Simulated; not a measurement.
# BaIr2, PBE: a self-consistent calculation at fixed positions

Program: an electronic-structure code (development build), plane waves with its own PAW datasets. The cell is a known structure type with other elements put in, then strained and with its atoms displaced. It was generated, and needn't be a real material.

## Input

Lengths are in Å, energies in eV and positions fractional. Keys for the starting density, mixing and convergence are left out.

```yaml
crystal:
  lattice:
    - [4.589027, 0.012495, 0.059538]
    - [-2.283693, 3.985887, 0.029434]
    - [0.051049, 0.058614, 3.85363]
  atoms:
    - { symbol: Ba, position: [0.999066, 0.988256, 0.992464] }
    - { symbol: Ir, position: [0.328175, 0.669604, 0.492666] }
    - { symbol: Ir, position: [0.672105, 0.328309, 0.510736] }
kpoints:
  mp_grid: { grid: [5, 5, 5], shift: [0.0, 0.0, 0.0] }
magnetization:
  spin_polarized: false
scf:
  occupations: { method: fermi_dirac }
  lower_state_search: "off"
hamiltonian:
  pseudopotentials: { kind: paw }
  xc: pbe
basis:
  ecutwfc: 420
```

## Result

- Free energy: -29819.0349 eV per cell, -9939.6783 eV per atom (its zero depends on the PAW datasets)
- Energy extrapolated to zero smearing: -29818.9354 eV per cell
- Valence electrons: 44
- k-points at the start of the run: 63
- Spin: not polarised

Electrons near each atom are the smooth valence density's integral over a sphere (radii in Å: Ba 1.40, Ir 1.40). The spheres may overlap, only waves up to 11 Å⁻¹ are summed, and the values aren't ionic charges.

| Atom | Electrons |
|---|---|
| Ba 1 | 7.49 |
| Ir 2 | 15.83 |
| Ir 3 | 15.83 |

Long-wave Fourier components of the smooth valence density, as its integral over the cell times exp(-iG·r), in electrons:

| h k l | d, Å | Re | Im |
|---|---|---|---|
| 0 1 0 | 3.991 | -6.65 | 0.31 |
| 1 0 0 | 3.986 | -6.46 | 0.04 |
| 1 -1 0 | 3.969 | -8.43 | -0.25 |
| 0 0 1 | 3.851 | -19.1 | 0.50 |
| 1 0 1 | 2.823 | 10.8 | 0.07 |
| 0 1 1 | 2.814 | 12.7 | 0.32 |
| 1 -1 1 | 2.775 | 13.8 | -0.26 |
| 1 -1 -1 | 2.753 | 11.9 | -0.29 |
| 0 1 -1 | 2.731 | 10.5 | 0.20 |
| 1 0 -1 | 2.719 | 12.0 | -0.02 |
| 1 1 0 | 2.306 | 16.2 | 0.22 |
| 1 -2 0 | 2.297 | 16.0 | -0.44 |
| 2 -1 0 | 2.294 | 15.9 | -0.22 |
| 1 1 1 | 2.014 | -10.5 | 0.18 |

This state isn't known to be the ground state.
